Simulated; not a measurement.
# ErKS2, PBE: a self-consistent calculation at fixed positions

Program: an electronic-structure code (development build), plane waves with its own PAW datasets. The cell is a known structure type with other elements put in, then strained and with its atoms displaced. It was generated, and needn't be a real material.

## Input

Lengths are in Å, energies in eV and positions fractional. Keys for the starting density, mixing and convergence are left out.

```yaml
crystal:
  lattice:
    - [4.290981, 0.021713, -0.02371]
    - [-2.126686, 3.503856, 0.028562]
    - [-0.054479, -2.309012, 7.506929]
  atoms:
    - { symbol: Er, position: [0.95612, 0.985685, 0.97685] }
    - { symbol: K, position: [0.474115, 0.011621, 0.485384] }
    - { symbol: S, position: [0.248056, 0.503837, 0.773712] }
    - { symbol: S, position: [0.768101, 0.523279, 0.224559] }
kpoints:
  mp_grid: { grid: [5, 5, 3], shift: [0.5, 0.0, 0.5] }
magnetization:
  spin_polarized: false
scf:
  occupations: { method: fermi_dirac }
  lower_state_search: "off"
hamiltonian:
  pseudopotentials: { kind: paw }
  xc: pbe
basis:
  ecutwfc: 420
```

## Result

- Free energy: -15434.1896 eV per cell, -3858.5474 eV per atom (its zero depends on the PAW datasets)
- Energy extrapolated to zero smearing: -15433.8814 eV per cell
- Valence electrons: 43
- k-points at the start of the run: 38
- Spin: not polarised

Electrons near each atom are the smooth valence density's integral over a sphere (radii in Å: Er 1.40, K 1.40, S 1.32). The spheres may overlap, only waves up to 11 Å⁻¹ are summed, and the values aren't ionic charges.

| Atom | Electrons |
|---|---|
| Er 1 | 19.80 |
| K 2 | 7.86 |
| S 3 | 5.30 |
| S 4 | 5.22 |

Long-wave Fourier components of the smooth valence density, as its integral over the cell times exp(-iG·r), in electrons:

| h k l | d, Å | Re | Im |
|---|---|---|---|
| 0 0 1 | 7.518 | 13.7 | 2.17 |
| 0 0 2 | 3.759 | 14.6 | 5.73 |
| 1 0 0 | 3.629 | 10.1 | 3.39 |
| 1 -1 0 | 3.607 | 10.1 | 1.62 |
| 1 0 -1 | 3.503 | 14.8 | 2.84 |
| 0 1 -1 | 3.468 | 8.61 | 0.22 |
| 1 -1 1 | 3.454 | 13.7 | 6.70 |
| 0 1 0 | 3.364 | 14.6 | 1.54 |
| 1 -1 -1 | 3.081 | 25.4 | 1.50 |
| 1 0 1 | 3.075 | 24.0 | 7.05 |
| 0 1 -2 | 2.970 | 23.8 | -4.59 |
| 1 0 -2 | 2.858 | 7.42 | 0.03 |
| 1 -1 2 | 2.815 | 6.54 | 4.39 |
| 0 1 1 | 2.785 | 8.27 | 3.18 |

This state isn't known to be the ground state.
